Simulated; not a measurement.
# SrO3Co, PBEsol with spin-orbit coupling: a self-consistent calculation at fixed positions

Program: an electronic-structure code (development build), plane waves with its own PAW datasets. The cell is a crystal's, with a point defect. It was generated, and needn't be a real material.

## Input

Lengths are in Å, energies in eV and positions fractional. Keys for the starting density, mixing and convergence are left out.

```yaml
crystal:
  lattice:
    - [2.304151, 2.422753, 0.016242]
    - [2.404424, -2.520623, -0.05536]
    - [1.577464, -0.187331, -10.831095]
  atoms:
    - { symbol: Sr, position: [0.531874, 0.59589, 0.258539] }
    - { symbol: O, position: [0.033672, 0.054782, 0.675766] }
    - { symbol: O, position: [0.951073, 0.935072, 0.340756] }
    - { symbol: Co, position: [0.011284, 0.975686, 0.504971], spin: 3, spin_axis: [0.34462, -0.48876, 0.80147] }
    - { symbol: O, position: [0.472353, 0.54115, 0.52059] }
kpoints:
  mp_grid: { grid: [5, 5, 2], shift: [0.0, 0.5, 0.5] }
magnetization:
  noncollinear: true
  spin_orbit: true
scf:
  occupations: { method: fermi_dirac }
hamiltonian:
  pseudopotentials: { kind: paw_fr }
  xc: pbesol
basis:
  ecutwfc: 420
```

## Result

- Free energy: -10263.3181 eV per cell, -2052.6636 eV per atom (its zero depends on the PAW datasets)
- Energy extrapolated to zero smearing: -10263.2546 eV per cell
- Valence electrons: 45
- k-points at the start of the run: 50
- Spin: spinor wavefunctions
- Total spin moment of the cell: about (-1.6, 0.5, 3.3) μB

Electrons near each atom are the smooth valence density's integral over a sphere (radii in Å: Sr 1.40, O 0.95, Co 1.39). The spheres may overlap, only waves up to 11 Å⁻¹ are summed, and the values aren't ionic charges. The spin moments are the program's own, under a smooth weight round each atom that overlaps its neighbours', so an atom can show some of a neighbour's spin and they needn't add up to the total.

| Atom | Electrons | Spin moment (x, y, z), μB |
|---|---|---|
| Sr 1 | 8.24 | 0.00, 0.00, 0.01 |
| O 2 | 5.23 | -0.49, 0.15, 1.01 |
| O 3 | 5.68 | -0.07, 0.02, 0.15 |
| Co 4 | 16.51 | -0.92, 0.28, 1.84 |
| O 5 | 5.35 | -0.18, 0.06, 0.38 |

Long-wave Fourier components of the smooth valence density, as the integral over the cell of the density times exp(-iG·r), in electrons:

| h k l | d, Å | Re | Im |
|---|---|---|---|
| 0 0 1 | 10.814 | -28.8 | -7.46 |
| 0 0 2 | 5.407 | 7.24 | -0.69 |
| 0 0 3 | 3.605 | -7.23 | 7.26 |
| 0 1 0 | 3.449 | 12.8 | 6.65 |
| 0 1 1 | 3.420 | -6.67 | 0.60 |
| 1 0 0 | 3.326 | 12.3 | -0.25 |
| 1 0 1 | 3.262 | -9.24 | 6.24 |
| 0 1 -1 | 3.167 | -17.6 | -7.61 |
| 1 0 -1 | 3.103 | -15.2 | -3.38 |
| 0 1 2 | 3.100 | 5.15 | 0.85 |
| 1 0 2 | 2.953 | 5.97 | -2.17 |
| 0 1 -2 | 2.748 | 9.83 | 0.16 |
| 1 0 -2 | 2.727 | 9.96 | -2.74 |
| 0 0 4 | 2.704 | 15.4 | -3.66 |

This state isn't known to be the ground state.
